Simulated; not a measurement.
# O8Ni2SrP2, r2SCAN: a self-consistent calculation at fixed positions

Program: an electronic-structure code (development build), plane waves with its own PAW datasets. The cell is a known structure type with other elements put in, then strained and with its atoms displaced. It was generated, and needn't be a real material.

## Input

Lengths are in Å, energies in eV and positions fractional. Keys for the starting density, mixing and convergence are left out.

```yaml
crystal:
  lattice:
    - [2.545343, 4.252161, 0.044556]
    - [-2.353875, 4.141616, -0.043575]
    - [0.078612, -2.797011, 7.742611]
  atoms:
    - { symbol: O, position: [0.583019, 0.231384, 0.656864] }
    - { symbol: O, position: [0.851864, 0.553257, 0.667257] }
    - { symbol: O, position: [0.247859, 0.836103, 0.6576] }
    - { symbol: O, position: [0.468042, 0.75174, 0.3553] }
    - { symbol: O, position: [0.149793, 0.450751, 0.348556] }
    - { symbol: O, position: [0.750377, 0.163117, 0.349198] }
    - { symbol: Ni, position: [0.17406, 0.1774, 0.509982] }
    - { symbol: Ni, position: [0.812433, 0.805387, 0.495028] }
    - { symbol: Sr, position: [0.990411, 0.015614, 0.001624] }
    - { symbol: P, position: [0.555429, 0.587232, 0.722744] }
    - { symbol: P, position: [0.42144, 0.410568, 0.267621] }
    - { symbol: O, position: [0.636254, 0.636536, 0.915971] }
    - { symbol: O, position: [0.371911, 0.380608, 0.09463] }
kpoints:
  mp_grid: { grid: [4, 5, 3], shift: [0.5, 0.0, 0.5] }
magnetization:
  spin_polarized: false
scf:
  occupations: { method: fermi_dirac }
  lower_state_search: "off"
hamiltonian:
  pseudopotentials: { kind: paw }
  xc: r2scan
basis:
  ecutwfc: 500
```

## Result

- Free energy: -21316.5840 eV per cell, -1639.7372 eV per atom (its zero depends on the PAW datasets)
- Energy extrapolated to zero smearing: -21316.4199 eV per cell
- Valence electrons: 104
- k-points at the start of the run: 30
- Spin: not polarised

Electrons near each atom are the smooth valence density's integral over a sphere (radii in Å: O 0.95, Ni 1.38, Sr 1.40, P 1.39). The spheres may overlap, only waves up to 11 Å⁻¹ are summed, and the values aren't ionic charges.

| Atom | Electrons |
|---|---|
| O 1 | 5.92 |
| O 2 | 5.89 |
| O 3 | 5.98 |
| O 4 | 5.86 |
| O 5 | 5.90 |
| O 6 | 5.86 |
| Ni 7 | 17.47 |
| Ni 8 | 17.82 |
| Sr 9 | 7.83 |
| P 10 | 10.07 |
| P 11 | 10.02 |
| O 12 | 5.94 |
| O 13 | 6.12 |

Long-wave Fourier components of the smooth valence density, as its integral over the cell times exp(-iG·r), in electrons:

| h k l | d, Å | Re | Im |
|---|---|---|---|
| 0 0 1 | 7.739 | -36.4 | 0.81 |
| 1 0 0 | 4.264 | 3.71 | 2.37 |
| 1 1 -1 | 4.128 | 10.9 | 1.30 |
| 0 1 0 | 4.059 | 2.49 | 0.55 |
| 1 0 -1 | 4.001 | -3.51 | -1.36 |
| 0 1 -1 | 3.943 | -2.55 | -1.77 |
| 1 1 0 | 3.943 | -8.57 | -2.02 |
| 0 0 2 | 3.870 | 24.2 | -0.74 |
| 1 0 1 | 3.515 | -15.4 | 0.36 |
| 1 1 -2 | 3.401 | -21.6 | -1.14 |
| 0 1 1 | 3.325 | -15.3 | 0.02 |
| 0 1 -2 | 3.142 | 23.7 | 1.43 |
| 1 0 -2 | 3.111 | 23.7 | 1.11 |
| 1 1 1 | 3.111 | 30.1 | 1.80 |

This state isn't known to be the ground state.
